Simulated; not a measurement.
# Pd3AuPb2La4, r2SCAN: a self-consistent calculation at fixed positions

Program: an electronic-structure code (development build), plane waves with its own PAW datasets. The cell is a crystal's, with a point defect. It was generated, and needn't be a real material.

## Input

Lengths are in Å, energies in eV and positions fractional. Keys for the starting density, mixing and convergence are left out.

```yaml
crystal:
  lattice:
    - [8.041441, -0.147715, 0.148142]
    - [-0.147715, 8.292849, -0.269566]
    - [0.073291, -0.133364, 4.0409]
  atoms:
    - { symbol: Pd, position: [0.363416, 0.883037, 0.004624] }
    - { symbol: Pd, position: [0.104322, 0.374211, 0.035385] }
    - { symbol: Pd, position: [0.634301, 0.104746, 0.981055] }
    - { symbol: Au, position: [0.898657, 0.620325, 0.056463] }
    - { symbol: Pb, position: [0.964336, 0.024402, 0.964187] }
    - { symbol: Pb, position: [0.47566, 0.530105, 0.983584] }
    - { symbol: La, position: [0.198038, 0.71188, 0.554628] }
    - { symbol: La, position: [0.335885, 0.14589, 0.433665] }
    - { symbol: La, position: [0.84654, 0.312462, 0.565327] }
    - { symbol: La, position: [0.666951, 0.834428, 0.423977] }
kpoints:
  mp_grid: { grid: [3, 2, 5], shift: [0.5, 0.5, 0.0] }
magnetization:
  spin_polarized: false
scf:
  occupations: { method: cold, width: 0.039 }
  lower_state_search: "off"
hamiltonian:
  pseudopotentials: { kind: paw }
  xc: r2scan
basis:
  ecutwfc: 500
```

## Result

- Free energy: -83028.5535 eV per cell, -8302.8553 eV per atom (its zero depends on the PAW datasets)
- Energy extrapolated to zero smearing: -83028.5526 eV per cell
- Valence electrons: 145
- k-points at the start of the run: 15
- Spin: not polarised

Electrons near each atom are the smooth valence density's integral over a sphere (radii in Å: Pd 1.40, Au 1.40, Pb 1.40, La 1.40). The spheres may overlap, only waves up to 11 Å⁻¹ are summed, and the values aren't ionic charges.

| Atom | Electrons |
|---|---|
| Pd 1 | 17.55 |
| Pd 2 | 17.32 |
| Pd 3 | 17.41 |
| Au 4 | 17.93 |
| Pb 5 | 12.15 |
| Pb 6 | 12.06 |
| La 7 | 8.28 |
| La 8 | 8.21 |
| La 9 | 8.23 |
| La 10 | 8.23 |

Long-wave Fourier components of the smooth valence density, as its integral over the cell times exp(-iG·r), in electrons:

| h k l | d, Å | Re | Im |
|---|---|---|---|
| 0 1 0 | 8.276 | 5.84 | 2.69 |
| 1 0 0 | 8.034 | 4.05 | -0.14 |
| 1 -1 0 | 5.866 | -23.6 | 9.24 |
| 1 1 0 | 5.668 | -14.6 | -3.09 |
| 0 2 0 | 4.138 | 10.0 | -5.70 |
| 0 0 1 | 4.033 | 52.7 | -4.51 |
| 2 0 0 | 4.017 | 9.62 | 9.31 |
| 1 -2 0 | 3.731 | -26.7 | 1.13 |
| 0 1 -1 | 3.721 | -3.76 | -3.74 |
| 2 -1 0 | 3.664 | 10.0 | 1.93 |
| 1 0 1 | 3.655 | 2.75 | -0.97 |
| 1 2 0 | 3.628 | 18.1 | 4.86 |
| 2 1 0 | 3.566 | -29.1 | -2.84 |
| 1 0 -1 | 3.555 | 3.68 | 2.67 |

This state isn't known to be the ground state.
